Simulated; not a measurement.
# NaPt2Rh, PBEsol with spin-orbit coupling: a self-consistent calculation at fixed positions

Program: an electronic-structure code (development build), plane waves with its own PAW datasets. The cell is a known structure type with other elements put in, at an estimated volume. It was generated, and needn't be a real material.

## Input

Lengths are in Å, energies in eV and positions fractional. Keys for the starting density, mixing and convergence are left out.

```yaml
crystal:
  lattice:
    - [3.36319792, 0.0, 0.0]
    - [-1.68159846, 2.91261759, 0.0]
    - [0.0, -1.94174141, 5.62052841]
  atoms:
    - { symbol: Na, position: [0.0, 0.0, 0.0] }
    - { symbol: Pt, position: [0.234, 0.468, 0.702] }
    - { symbol: Pt, position: [0.766, 0.532, 0.298] }
    - { symbol: Rh, position: [0.5, 0.0, 0.5], spin: 1, spin_axis: [0.0, -0.32654, 0.94518] }
kpoints:
  mp_grid: { grid: [6, 6, 3], shift: [0.0, 0.5, 0.5] }
magnetization:
  noncollinear: true
  spin_orbit: true
scf:
  occupations: { method: gaussian, width: 0.154 }
hamiltonian:
  pseudopotentials: { kind: paw_fr }
  xc: pbesol
basis:
  ecutwfc: 420
```

## Result

- Free energy: -32644.6124 eV per cell, -8161.1531 eV per atom (its zero depends on the PAW datasets)
- Energy extrapolated to zero smearing: -32644.5899 eV per cell
- Valence electrons: 62
- k-points at the start of the run: 33
- Spin: spinor wavefunctions, with every site's spin moment under 0.01 μB

Electrons near each atom are the smooth valence density's integral over a sphere (radii in Å: Na 1.40, Pt 1.40, Rh 1.40). The spheres may overlap, only waves up to 11 Å⁻¹ are summed, and the values aren't ionic charges.

| Atom | Electrons |
|---|---|
| Na 1 | 9.02 |
| Pt 2 | 17.74 |
| Pt 3 | 17.74 |
| Rh 4 | 18.03 |

Long-wave Fourier components of the smooth valence density, as its integral over the cell times exp(-iG·r), in electrons:

| h k l | d, Å | Re | Im |
|---|---|---|---|
| 0 0 1 | 5.620 | -15.8 | 0.00 |
| 0 1 -1 | 2.870 | -1.71 | 0.00 |
| 1 0 0 | 2.870 | -1.71 | 0.00 |
| 1 -1 0 | 2.870 | -1.71 | 0.00 |
| 0 0 2 | 2.810 | -0.16 | 0.00 |
| 0 1 0 | 2.753 | -3.28 | 0.00 |
| 1 0 -1 | 2.753 | -3.29 | 0.00 |
| 1 -1 1 | 2.753 | -3.29 | 0.00 |
| 0 1 -2 | 2.396 | 30.0 | 0.00 |
| 1 0 1 | 2.396 | 30.0 | 0.00 |
| 1 -1 -1 | 2.396 | 30.0 | 0.00 |
| 0 1 1 | 2.204 | 5.29 | 0.00 |
| 1 -1 2 | 2.204 | 5.30 | 0.00 |
| 1 0 -2 | 2.204 | 5.30 | 0.00 |

This state isn't known to be the ground state.
